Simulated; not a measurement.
# Cs2FeF6Na, r2SCAN: a self-consistent calculation at fixed positions

Program: an electronic-structure code (development build), plane waves with its own PAW datasets. The cell is a slab in vacuum. It was generated, and needn't be a real material.

## Input

Lengths are in Å, energies in eV and positions fractional. Keys for the starting density, mixing and convergence are left out.

```yaml
crystal:
  lattice:
    - [10.957791, 0.0, 0.0]
    - [-1.826926, 6.005208, 0.0]
    - [0.0, 0.0, 14.998206]
  atoms:
    - { symbol: Cs, position: [0.855653, 0.466959, 0.140851] }
    - { symbol: Cs, position: [0.594976, 0.856465, 0.068634] }
    - { symbol: Fe, position: [0.957488, 0.034863, 0.014643] }
    - { symbol: F, position: [0.059056, 0.301124, 0.060352] }
    - { symbol: F, position: [0.357624, 0.458918, 0.149416] }
    - { symbol: F, position: [0.356356, 0.986944, 0.156902] }
    - { symbol: F, position: [0.061583, 0.865382, 0.054441] }
    - { symbol: F, position: [0.862114, 0.982284, 0.130526] }
    - { symbol: F, position: [0.574049, 0.346164, 0.082171] }
    - { symbol: Na, position: [0.213283, 0.646003, 0.105299] }
kpoints:
  mp_grid: { grid: [2, 3, 1], shift: [0.5, 0.5, 0.0] }
magnetization:
  spin_polarized: false
scf:
  occupations: { method: fermi_dirac }
  lower_state_search: "off"
hamiltonian:
  pseudopotentials: { kind: paw }
  xc: r2scan
basis:
  ecutwfc: 500
```

## Result

- Free energy: -22203.6125 eV per cell, -2220.3613 eV per atom (its zero depends on the PAW datasets)
- Energy extrapolated to zero smearing: -22203.4668 eV per cell
- Valence electrons: 85
- k-points at the start of the run: 3
- Spin: not polarised

Electrons near each atom are the smooth valence density's integral over a sphere (radii in Å: Cs 1.40, Fe 1.40, F 0.96, Na 1.40). The spheres may overlap, only waves up to 11 Å⁻¹ are summed, and the values aren't ionic charges.

| Atom | Electrons |
|---|---|
| Cs 1 | 6.68 |
| Cs 2 | 6.66 |
| Fe 3 | 15.65 |
| F 4 | 6.71 |
| F 5 | 6.54 |
| F 6 | 6.54 |
| F 7 | 6.69 |
| F 8 | 6.67 |
| F 9 | 6.59 |
| Na 10 | 8.18 |

Long-wave Fourier components of the smooth valence density, as the integral over the cell of the density times exp(-iG·r), in electrons:

| h k l | d, Å | Re | Im |
|---|---|---|---|
| 0 0 1 | 14.998 | 67.5 | -42.2 |
| 1 0 0 | 10.483 | 17.1 | -1.54 |
| 1 0 1 | 8.592 | 14.0 | -0.61 |
| 1 0 -1 | 8.592 | 21.5 | 1.32 |
| 0 0 2 | 7.499 | 28.4 | -58.5 |
| 1 0 2 | 6.099 | 14.1 | 0.76 |
| 1 0 -2 | 6.099 | 23.0 | 8.07 |
| 1 -1 0 | 6.021 | 9.35 | 9.33 |
| 0 1 0 | 6.005 | 12.2 | -0.64 |
| 1 -1 1 | 5.588 | 12.1 | 10.7 |
| 1 -1 -1 | 5.588 | 8.94 | 7.70 |
| 0 1 1 | 5.575 | 13.4 | -0.24 |
| 0 1 -1 | 5.575 | 12.0 | -1.47 |
| 2 0 0 | 5.242 | 15.3 | 8.89 |

This state isn't known to be the ground state. Spin polarisation was switched off, and a magnetic state may lie much lower.
